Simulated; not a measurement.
# Eu2As2Mn2F2, PBE +U: a self-consistent calculation at fixed positions

Program: an electronic-structure code (development build), plane waves with its own PAW datasets. The cell is strained, with displaced atoms. It was generated, and needn't be a real material.

## Input

Lengths are in Å, energies in eV and positions fractional. Keys for the starting density, mixing and convergence are left out.

```yaml
crystal:
  lattice:
    - [4.094772, 0.001246, -0.065219]
    - [0.001246, 4.044378, 0.018529]
    - [-0.143715, 0.04083, 9.00027]
  atoms:
    - { symbol: Eu, position: [0.499213, 0.026908, 0.334962], spin: 7.0 }
    - { symbol: Eu, position: [0.03639, 0.467417, 0.654029], spin: -7.0 }
    - { symbol: As, position: [0.989865, 0.486908, 0.17983] }
    - { symbol: As, position: [0.49837, 0.037523, 0.824251] }
    - { symbol: Mn, position: [0.004667, 0.973358, 0.997426], spin: 4.5 }
    - { symbol: Mn, position: [0.493667, 0.453121, 0.9954], spin: -4.5 }
    - { symbol: F, position: [0.503324, 0.537077, 0.5162] }
    - { symbol: F, position: [0.011945, 0.999684, 0.485922] }
kpoints:
  mp_grid: { grid: [5, 5, 2], shift: [0.5, 0.5, 0.5] }
magnetization:
  spin_polarized: true
scf:
  occupations: { method: fermi_dirac }
hamiltonian:
  pseudopotentials: { kind: paw }
  xc: pbe
  hubbard:
    projectors: all-electron-ortho-atomic
    sites: [{ species: Mn, l: d, u_eff: 5.32 }]
basis:
  ecutwfc: 420
```

## Result

- Free energy: -36664.6899 eV per cell, -4583.0862 eV per atom (its zero depends on the PAW datasets)
- Energy extrapolated to zero smearing: -36664.6345 eV per cell
- Valence electrons: 108
- k-points at the start of the run: 25
- Spin: collinear
- Total spin moment of the cell: about 0.1 μB

Electrons near each atom are the smooth valence density's integral over a sphere (radii in Å: Eu 1.40, As 1.40, Mn 1.40, F 0.96). The spheres may overlap, only waves up to 11 Å⁻¹ are summed, and the values aren't ionic charges. The spin moments are the program's own, from other spheres that don't overlap.

| Atom | Electrons | Spin moment, μB |
|---|---|---|
| Eu 1 | 14.80 | 6.60 |
| Eu 2 | 14.83 | -6.53 |
| As 3 | 14.29 | -0.03 |
| As 4 | 14.40 | 0.02 |
| Mn 5 | 14.15 | 4.28 |
| Mn 6 | 14.26 | -4.03 |
| F 7 | 6.72 | 0.00 |
| F 8 | 6.72 | 0.00 |

Long-wave Fourier components of the smooth valence density, as its integral over the cell times exp(-iG·r), in electrons:

| h k l | d, Å | Re | Im |
|---|---|---|---|
| 0 0 1 | 8.997 | 10.6 | -0.01 |
| 0 0 2 | 4.498 | 11.1 | 0.59 |
| 1 0 0 | 4.093 | -0.38 | -3.36 |
| 0 1 0 | 4.044 | 0.30 | -8.34 |
| 1 0 -1 | 3.771 | -3.65 | 4.15 |
| 0 1 1 | 3.701 | 2.65 | -2.06 |
| 1 0 1 | 3.682 | 2.05 | -1.61 |
| 0 1 -1 | 3.676 | -0.81 | -2.28 |
| 1 0 -2 | 3.077 | 2.31 | 31.6 |
| 0 1 2 | 3.021 | 1.05 | 38.5 |
| 0 0 3 | 2.999 | 9.48 | 4.38 |
| 0 1 -2 | 2.994 | -1.44 | -31.4 |
| 1 0 2 | 2.981 | -0.36 | -31.9 |
| 1 1 0 | 2.878 | -7.99 | 5.48 |

This state isn't known to be the ground state.
